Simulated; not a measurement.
# SmSbBa2O6, PBE +U: a self-consistent calculation at fixed positions

Program: an electronic-structure code (development build), plane waves with its own PAW datasets. The cell is a known structure type with other elements put in, at an estimated volume. It was generated, and needn't be a real material.

## Input

Lengths are in Å, energies in eV and positions fractional. Keys for the starting density, mixing and convergence are left out.

```yaml
crystal:
  lattice:
    - [0.0, 4.33105952, 4.33105952]
    - [4.33105952, 0.0, 4.33105952]
    - [4.33105952, 4.33105952, 0.0]
  atoms:
    - { symbol: Sm, position: [0.0, 0.0, 0.0], spin: 5.0 }
    - { symbol: Sb, position: [0.5, 0.5, 0.5] }
    - { symbol: Ba, position: [0.25, 0.25, 0.25] }
    - { symbol: Ba, position: [0.75, 0.75, 0.75] }
    - { symbol: O, position: [0.728581481, 0.271418519, 0.271418519] }
    - { symbol: O, position: [0.271418519, 0.728581481, 0.728581481] }
    - { symbol: O, position: [0.271418519, 0.728581481, 0.271418519] }
    - { symbol: O, position: [0.728581481, 0.271418519, 0.728581481] }
    - { symbol: O, position: [0.271418519, 0.271418519, 0.728581481] }
    - { symbol: O, position: [0.728581481, 0.728581481, 0.271418519] }
kpoints:
  mp_grid: { grid: [4, 4, 4], shift: [0.0, 0.0, 0.0] }
magnetization:
  spin_polarized: true
scf:
  occupations: { method: gaussian, width: 0.0182 }
hamiltonian:
  pseudopotentials: { kind: paw }
  xc: pbe
  hubbard:
    projectors: all-electron-ortho-atomic
    sites: [{ species: Sm, l: f, u_eff: 5.17 }]
basis:
  ecutwfc: 420
```

## Result

- Free energy: -30042.2097 eV per cell, -3004.2210 eV per atom (its zero depends on the PAW datasets)
- Energy extrapolated to zero smearing: -30042.2097 eV per cell
- Valence electrons: 87
- k-points at the start of the run: 36 (the crystal's symmetry wasn't imposed)
- Spin: collinear
- Total spin moment of the cell: about 5.0 μB

Electrons near each atom are the smooth valence density's integral over a sphere (radii in Å: Sm 1.40, Sb 1.40, Ba 1.40, O 0.95). The spheres may overlap, only waves up to 11 Å⁻¹ are summed, and the values aren't ionic charges. The spin moments are the program's own, from other spheres that don't overlap.

| Atom | Electrons | Spin moment, μB |
|---|---|---|
| Sm 1 | 13.67 | 4.89 |
| Sb 2 | 14.04 | 0.00 |
| Ba 3 | 7.33 | 0.00 |
| Ba 4 | 7.33 | 0.00 |
| O 5 | 5.70 | -0.01 |
| O 6 | 5.70 | -0.01 |
| O 7 | 5.70 | -0.01 |
| O 8 | 5.70 | -0.01 |
| O 9 | 5.70 | -0.01 |
| O 10 | 5.70 | -0.01 |

Eigenvalues of the Hubbard occupation matrices (spin up; spin down):

- Sm 1 4f: 0.04 0.04 1.00 1.00 1.00 1.00 1.00; 0.00 0.01 0.01 0.01 0.01 0.02 0.02

Long-wave Fourier components of the smooth valence density, as its integral over the cell times exp(-iG·r), in electrons:

| h k l | d, Å | Re | Im |
|---|---|---|---|
| 0 0 1 | 5.001 | -4.00 | 0.00 |
| 0 1 0 | 5.001 | -4.00 | 0.00 |
| 1 0 0 | 5.001 | -4.00 | 0.00 |
| 1 1 1 | 5.001 | -4.00 | 0.00 |
| 0 1 1 | 4.331 | 22.1 | 0.00 |
| 1 0 1 | 4.331 | 22.1 | 0.00 |
| 1 1 0 | 4.331 | 22.1 | 0.00 |
| 0 1 -1 | 3.062 | 16.1 | 0.00 |
| 1 0 -1 | 3.062 | 16.1 | 0.00 |
| 1 1 2 | 3.062 | 16.1 | 0.00 |
| 1 2 1 | 3.062 | 16.1 | 0.00 |
| 1 -1 0 | 3.062 | 16.1 | 0.00 |
| 2 1 1 | 3.062 | 16.1 | 0.00 |
| 0 1 2 | 2.612 | 0.70 | 0.00 |

This state isn't known to be the ground state. An open f shell has many self-consistent states, and a run often ends in a higher one.
